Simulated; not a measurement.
# Ba2Ag2Bi2, r2SCAN: a self-consistent calculation at fixed positions

Program: an electronic-structure code (development build), plane waves with its own PAW datasets. The cell matches entry 2200912 of the Crystallography Open Database, at 0.980 times its volume per atom.

## Input

Lengths are in Å, energies in eV and positions fractional. Keys for the starting density, mixing and convergence are left out.

```yaml
crystal:
  lattice:
    - [4.908792, 0.0, 0.0]
    - [-2.454396, 4.251141, 0.0]
    - [0.0, 0.0, 9.063233]
  atoms:
    - { symbol: Ba, position: [0.0, 0.0, 0.0] }
    - { symbol: Ba, position: [0.0, 0.0, 0.5] }
    - { symbol: Ag, position: [0.3333, 0.6667, 0.25] }
    - { symbol: Ag, position: [0.6666, 0.3333, 0.75] }
    - { symbol: Bi, position: [0.3333, 0.6667, 0.75] }
    - { symbol: Bi, position: [0.6666, 0.3333, 0.25] }
kpoints:
  mp_grid: { grid: [4, 4, 2], shift: [0.0, 0.0, 0.0] }
magnetization:
  spin_polarized: false
scf:
  occupations: { method: fermi_dirac }
  lower_state_search: "off"
hamiltonian:
  pseudopotentials: { kind: paw }
  xc: r2scan
basis:
  ecutwfc: 500
```

## Result

- Free energy: -51963.5039 eV per cell, -8660.5840 eV per atom (its zero depends on the PAW datasets)
- Energy extrapolated to zero smearing: -51963.4912 eV per cell
- Valence electrons: 88
- k-points at the start of the run: 14
- Spin: not polarised

Electrons near each atom are the smooth valence density's integral over a sphere (radii in Å: Ba 1.40, Ag 1.40, Bi 1.40). The spheres may overlap, only waves up to 11 Å⁻¹ are summed, and the values aren't ionic charges.

| Atom | Electrons |
|---|---|
| Ba 1 | 7.36 |
| Ba 2 | 7.36 |
| Ag 3 | 18.10 |
| Ag 4 | 18.10 |
| Bi 5 | 13.04 |
| Bi 6 | 13.04 |

Long-wave Fourier components of the smooth valence density, as its integral over the cell times exp(-iG·r), in electrons:

| h k l | d, Å | Re | Im |
|---|---|---|---|
| 0 0 2 | 4.532 | -41.9 | 0.00 |
| 0 1 0 | 4.251 | -15.1 | 0.00 |
| 1 0 0 | 4.251 | -15.1 | -0.01 |
| 1 -1 0 | 4.251 | -15.1 | -0.01 |
| 0 1 1 | 3.849 | 8.05 | 0.00 |
| 0 1 -1 | 3.849 | -8.05 | 0.00 |
| 1 0 1 | 3.849 | -8.05 | 0.00 |
| 1 0 -1 | 3.849 | 8.05 | 0.00 |
| 1 -1 1 | 3.849 | 8.05 | 0.00 |
| 1 -1 -1 | 3.849 | -8.05 | 0.00 |
| 0 1 2 | 3.100 | 28.4 | 0.00 |
| 0 1 -2 | 3.100 | 28.4 | 0.00 |
| 1 0 2 | 3.100 | 28.4 | 0.01 |
| 1 0 -2 | 3.100 | 28.4 | 0.01 |

This state isn't known to be the ground state.
